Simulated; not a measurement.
# Fe4O6, a composed functional: a self-consistent calculation at fixed positions

Program: an electronic-structure code (development build), plane waves with its own PAW datasets. The cell is strained, with displaced atoms. It was generated, and needn't be a real material.

## Input

Lengths are in Å, energies in eV and positions fractional. Keys for the starting density, mixing and convergence are left out.

```yaml
crystal:
  lattice:
    - [2.122825, -4.23438, 0.050896]
    - [3.088169, 4.380572, 0.030935]
    - [-0.013881, -2.752493, 4.154869]
  atoms:
    - { symbol: Fe, position: [0.352743, 0.069312, 0.358095], spin: 4.0 }
    - { symbol: Fe, position: [0.144606, 0.429255, 0.147975], spin: 4.0 }
    - { symbol: Fe, position: [0.638787, 0.923923, 0.637526], spin: 4.0 }
    - { symbol: Fe, position: [0.854019, 0.559741, 0.860041], spin: 4.0 }
    - { symbol: O, position: [0.540937, 0.751057, 0.257513] }
    - { symbol: O, position: [0.256736, 0.75824, 0.963713] }
    - { symbol: O, position: [0.94786, 0.747456, 0.546381] }
    - { symbol: O, position: [0.462381, 0.262642, 0.750542] }
    - { symbol: O, position: [0.751582, 0.251459, 0.044556] }
    - { symbol: O, position: [0.052938, 0.25681, 0.452662] }
kpoints:
  mp_grid: { grid: [5, 4, 4], shift: [0.5, 0.0, 0.0] }
magnetization:
  spin_polarized: true
scf:
  occupations: { method: fermi_dirac, width: 0.0282 }
hamiltonian:
  pseudopotentials: { kind: paw }
  xc: { exchange: { rpbe: 0.88, rpw86: 0.12 }, correlation: lyp }
basis:
  ecutwfc: 420
```

## Result

- Free energy: -21372.7970 eV per cell, -2137.2797 eV per atom (its zero depends on the PAW datasets)
- Energy extrapolated to zero smearing: -21372.7968 eV per cell
- Valence electrons: 100
- k-points at the start of the run: 42
- Spin: collinear
- Total spin moment of the cell: about 0.0 μB

Electrons near each atom are the smooth valence density's integral over a sphere (radii in Å: Fe 1.40, O 0.95). The spheres may overlap, only waves up to 11 Å⁻¹ are summed, and the values aren't ionic charges. The spin moments are the program's own, from other spheres that don't overlap.

| Atom | Electrons | Spin moment, μB |
|---|---|---|
| Fe 1 | 16.40 | -3.01 |
| Fe 2 | 16.46 | 3.03 |
| Fe 3 | 16.41 | -3.05 |
| Fe 4 | 16.36 | 3.06 |
| O 5 | 5.78 | 0.00 |
| O 6 | 5.79 | -0.01 |
| O 7 | 5.77 | -0.04 |
| O 8 | 5.78 | 0.03 |
| O 9 | 5.79 | 0.03 |
| O 10 | 5.79 | -0.01 |

Long-wave Fourier components of the smooth valence density, as its integral over the cell times exp(-iG·r), in electrons:

| h k l | d, Å | Re | Im |
|---|---|---|---|
| 0 1 0 | 4.539 | -0.99 | -0.32 |
| 0 0 1 | 4.143 | -0.66 | -0.91 |
| 1 -1 1 | 4.029 | -0.34 | -0.88 |
| 1 0 0 | 3.883 | -0.69 | -0.27 |
| 0 1 -1 | 3.596 | -16.0 | -0.31 |
| 1 -1 0 | 3.568 | -15.4 | 0.22 |
| 1 0 1 | 3.561 | -15.8 | -0.30 |
| 0 1 1 | 2.709 | -33.9 | -1.30 |
| 1 -2 1 | 2.659 | -34.0 | 1.76 |
| 1 1 0 | 2.572 | -33.0 | -1.91 |
| 1 -1 2 | 2.491 | 28.6 | -0.63 |
| 1 0 -1 | 2.423 | 29.5 | 0.85 |
| 2 -1 1 | 2.366 | 28.1 | -0.03 |
| 1 -2 0 | 2.308 | 1.19 | 0.47 |

This state isn't known to be the ground state.
